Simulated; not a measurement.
# OsScBa2O6, LDA +U: a self-consistent calculation at fixed positions

Program: an electronic-structure code (development build), plane waves with its own PAW datasets. The cell is a known structure type with other elements put in, at an estimated volume. It was generated, and needn't be a real material.

## Input

Lengths are in Å, energies in eV and positions fractional. Keys for the starting density, mixing and convergence are left out.

```yaml
crystal:
  lattice:
    - [0.0, 4.0850874, 4.0850874]
    - [4.0850874, 0.0, 4.0850874]
    - [4.0850874, 4.0850874, 0.0]
  atoms:
    - { symbol: Os, position: [0.0, 0.0, 0.0], spin: 2.0 }
    - { symbol: Sc, position: [0.5, 0.5, 0.5] }
    - { symbol: Ba, position: [0.25, 0.25, 0.25] }
    - { symbol: Ba, position: [0.75, 0.75, 0.75] }
    - { symbol: O, position: [0.759480373, 0.240519627, 0.240519627] }
    - { symbol: O, position: [0.240519627, 0.759480373, 0.759480373] }
    - { symbol: O, position: [0.240519627, 0.759480373, 0.240519627] }
    - { symbol: O, position: [0.759480373, 0.240519627, 0.759480373] }
    - { symbol: O, position: [0.240519627, 0.240519627, 0.759480373] }
    - { symbol: O, position: [0.759480373, 0.759480373, 0.240519627] }
kpoints:
  mp_grid: { grid: [4, 4, 4], shift: [0.0, 0.0, 0.0] }
magnetization:
  spin_polarized: true
scf:
  occupations: { method: fermi_dirac, width: 0.0687 }
hamiltonian:
  pseudopotentials: { kind: paw }
  xc: lda
  hubbard:
    sites: [{ species: Os, l: d, u_eff: 2.68 }]
    projectors: all-electron-ortho-atomic
basis:
  ecutwfc: 420
```

## Result

- Free energy: -28106.8820 eV per cell, -2810.6882 eV per atom (its zero depends on the PAW datasets)
- Energy extrapolated to zero smearing: -28106.8763 eV per cell
- Valence electrons: 83
- k-points at the start of the run: 8
- Spin: collinear
- Total spin moment of the cell: about 2.9 μB

Electrons near each atom are the smooth valence density's integral over a sphere (radii in Å: Os 1.40, Sc 1.40, Ba 1.40, O 0.95). The spheres may overlap, only waves up to 11 Å⁻¹ are summed, and the values aren't ionic charges. The spin moments are the program's own, from other spheres that don't overlap.

| Atom | Electrons | Spin moment, μB |
|---|---|---|
| Os 1 | 15.52 | 1.26 |
| Sc 2 | 10.03 | 0.02 |
| Ba 3 | 7.39 | 0.01 |
| Ba 4 | 7.39 | 0.01 |
| O 5 | 5.69 | 0.12 |
| O 6 | 5.69 | 0.12 |
| O 7 | 5.69 | 0.12 |
| O 8 | 5.69 | 0.12 |
| O 9 | 5.69 | 0.12 |
| O 10 | 5.69 | 0.12 |

Eigenvalues of the Hubbard occupation matrices (spin up; spin down):

- Os 1 5d: 0.46 0.46 0.98 0.98 0.98; 0.38 0.38 0.38 0.42 0.42

Long-wave Fourier components of the smooth valence density, as its integral over the cell times exp(-iG·r), in electrons:

| h k l | d, Å | Re | Im |
|---|---|---|---|
| 0 0 1 | 4.717 | 5.75 | 0.00 |
| 0 1 0 | 4.717 | 5.75 | 0.00 |
| 1 0 0 | 4.717 | 5.75 | 0.00 |
| 1 1 1 | 4.717 | 5.75 | 0.00 |
| 0 1 1 | 4.085 | 18.8 | 0.00 |
| 1 0 1 | 4.085 | 18.8 | 0.00 |
| 1 1 0 | 4.085 | 18.8 | 0.00 |
| 0 1 -1 | 2.889 | 12.3 | 0.00 |
| 1 0 -1 | 2.889 | 12.3 | 0.00 |
| 1 1 2 | 2.889 | 12.3 | 0.00 |
| 1 2 1 | 2.889 | 12.3 | 0.00 |
| 1 -1 0 | 2.889 | 12.3 | 0.00 |
| 2 1 1 | 2.889 | 12.3 | 0.00 |
| 0 1 2 | 2.463 | 1.40 | 0.00 |

This state isn't known to be the ground state.
